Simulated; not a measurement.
# Si2DyAl2, a composed functional: a self-consistent calculation at fixed positions

Program: an electronic-structure code (development build), plane waves with its own PAW datasets. The cell matches entry 1521450 of the Crystallography Open Database, at 1.036 times its volume per atom.

## Input

Lengths are in Å, energies in eV and positions fractional. Keys for the starting density, mixing and convergence are left out.

```yaml
crystal:
  lattice:
    - [4.23415, 0.0, 0.0]
    - [-2.117075, 3.666885, 0.0]
    - [0.0, 0.0, 6.646148]
  atoms:
    - { symbol: Si, position: [0.3333, 0.6667, 0.2585] }
    - { symbol: Si, position: [0.6667, 0.3333, 0.7415] }
    - { symbol: Dy, position: [0.0, 0.0, 0.0] }
    - { symbol: Al, position: [0.3333, 0.6667, 0.6459] }
    - { symbol: Al, position: [0.6667, 0.3333, 0.3541] }
kpoints:
  mp_grid: { grid: [5, 5, 3], shift: [0.0, 0.0, 0.5] }
magnetization:
  spin_polarized: false
scf:
  occupations: { method: fermi_dirac, width: 0.0944 }
  lower_state_search: standard
hamiltonian:
  pseudopotentials: { kind: paw }
  xc: { exchange: r2scan, correlation: pbesol }
basis:
  ecutwfc: 500
```

## Result

- Free energy: -12994.9013 eV per cell, -2598.9803 eV per atom (its zero depends on the PAW datasets)
- Energy extrapolated to zero smearing: -12994.7437 eV per cell
- Valence electrons: 34
- k-points at the start of the run: 24
- Spin: not polarised

Electrons near each atom are the smooth valence density's integral over a sphere (radii in Å: Si 1.40, Dy 1.40, Al 1.40). The spheres may overlap, only waves up to 11 Å⁻¹ are summed, and the values aren't ionic charges.

| Atom | Electrons |
|---|---|
| Si 1 | 3.54 |
| Si 2 | 3.54 |
| Dy 3 | 17.83 |
| Al 4 | 2.11 |
| Al 5 | 2.11 |

Long-wave Fourier components of the smooth valence density, as its integral over the cell times exp(-iG·r), in electrons:

| h k l | d, Å | Re | Im |
|---|---|---|---|
| 0 0 1 | 6.646 | 14.8 | 0.00 |
| 0 1 0 | 3.667 | 11.5 | 0.00 |
| 1 0 0 | 3.667 | 11.5 | 0.00 |
| 1 -1 0 | 3.667 | 11.5 | 0.00 |
| 0 0 2 | 3.323 | 10.2 | 0.00 |
| 0 1 1 | 3.211 | 15.2 | 0.00 |
| 0 1 -1 | 3.211 | 12.2 | 0.00 |
| 1 0 1 | 3.211 | 12.2 | 0.00 |
| 1 0 -1 | 3.211 | 15.2 | 0.00 |
| 1 -1 1 | 3.211 | 15.2 | 0.00 |
| 1 -1 -1 | 3.211 | 12.2 | 0.00 |
| 0 1 2 | 2.462 | 11.3 | 0.00 |
| 0 1 -2 | 2.462 | 11.3 | 0.00 |
| 1 0 2 | 2.462 | 11.3 | 0.00 |

This state isn't known to be the ground state.
